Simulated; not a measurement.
# P2Cu3K3, PBE: a self-consistent calculation at fixed positions

Program: an electronic-structure code (development build), plane waves with its own PAW datasets. The cell is disordered. It was generated, and needn't be a real material.

## Input

Lengths are in Å, energies in eV and positions fractional. Keys for the starting density, mixing and convergence are left out.

```yaml
crystal:
  lattice:
    - [5.794541, 0.20807, 0.329775]
    - [-0.059766, 5.693543, 0.527676]
    - [-0.083309, -0.484455, 6.150258]
  atoms:
    - { symbol: P, position: [0.314094, 0.602153, 0.750623] }
    - { symbol: P, position: [0.978097, 0.879648, 0.518366] }
    - { symbol: Cu, position: [0.585121, 0.931813, 0.695439] }
    - { symbol: Cu, position: [0.2736, 0.188393, 0.488931] }
    - { symbol: Cu, position: [0.672795, 0.231287, 0.151532] }
    - { symbol: K, position: [0.19231, 0.13586, 0.997513] }
    - { symbol: K, position: [0.772502, 0.726705, 0.121214] }
    - { symbol: K, position: [0.803914, 0.415005, 0.633673] }
kpoints:
  mp_grid: { grid: [3, 3, 3], shift: [0.5, 0.5, 0.5] }
magnetization:
  spin_polarized: false
scf:
  occupations: { method: fermi_dirac }
  lower_state_search: "off"
hamiltonian:
  pseudopotentials: { kind: paw }
  xc: pbe
basis:
  ecutwfc: 420
```

## Result

- Free energy: -25997.5848 eV per cell, -3249.6981 eV per atom (its zero depends on the PAW datasets)
- Energy extrapolated to zero smearing: -25997.5649 eV per cell
- Valence electrons: 94
- k-points at the start of the run: 14
- Spin: not polarised

Electrons near each atom are the smooth valence density's integral over a sphere (radii in Å: P 1.39, Cu 1.40, K 1.40). The spheres may overlap, only waves up to 11 Å⁻¹ are summed, and the values aren't ionic charges.

| Atom | Electrons |
|---|---|
| P 1 | 4.13 |
| P 2 | 4.24 |
| Cu 3 | 18.31 |
| Cu 4 | 18.20 |
| Cu 5 | 18.19 |
| K 6 | 7.92 |
| K 7 | 7.91 |
| K 8 | 7.94 |

Long-wave Fourier components of the smooth valence density, as its integral over the cell times exp(-iG·r), in electrons:

| h k l | d, Å | Re | Im |
|---|---|---|---|
| 0 0 1 | 6.164 | -9.38 | 6.05 |
| 1 0 0 | 5.800 | -17.4 | 11.5 |
| 0 1 0 | 5.715 | 21.7 | -23.4 |
| 1 0 1 | 4.311 | 6.78 | 9.22 |
| 0 1 1 | 4.218 | -21.0 | 9.73 |
| 0 1 -1 | 4.165 | 10.9 | -3.23 |
| 1 0 -1 | 4.143 | -4.25 | 22.6 |
| 1 1 0 | 4.133 | -22.2 | -0.80 |
| 1 -1 0 | 4.011 | -1.74 | -7.56 |
| 1 1 1 | 3.494 | 26.9 | -11.9 |
| 1 -1 1 | 3.391 | -25.8 | -3.52 |
| 1 1 -1 | 3.375 | 10.4 | 22.2 |
| 1 -1 -1 | 3.334 | 8.78 | 5.43 |
| 0 0 2 | 3.082 | 3.18 | -31.7 |

This state isn't known to be the ground state.
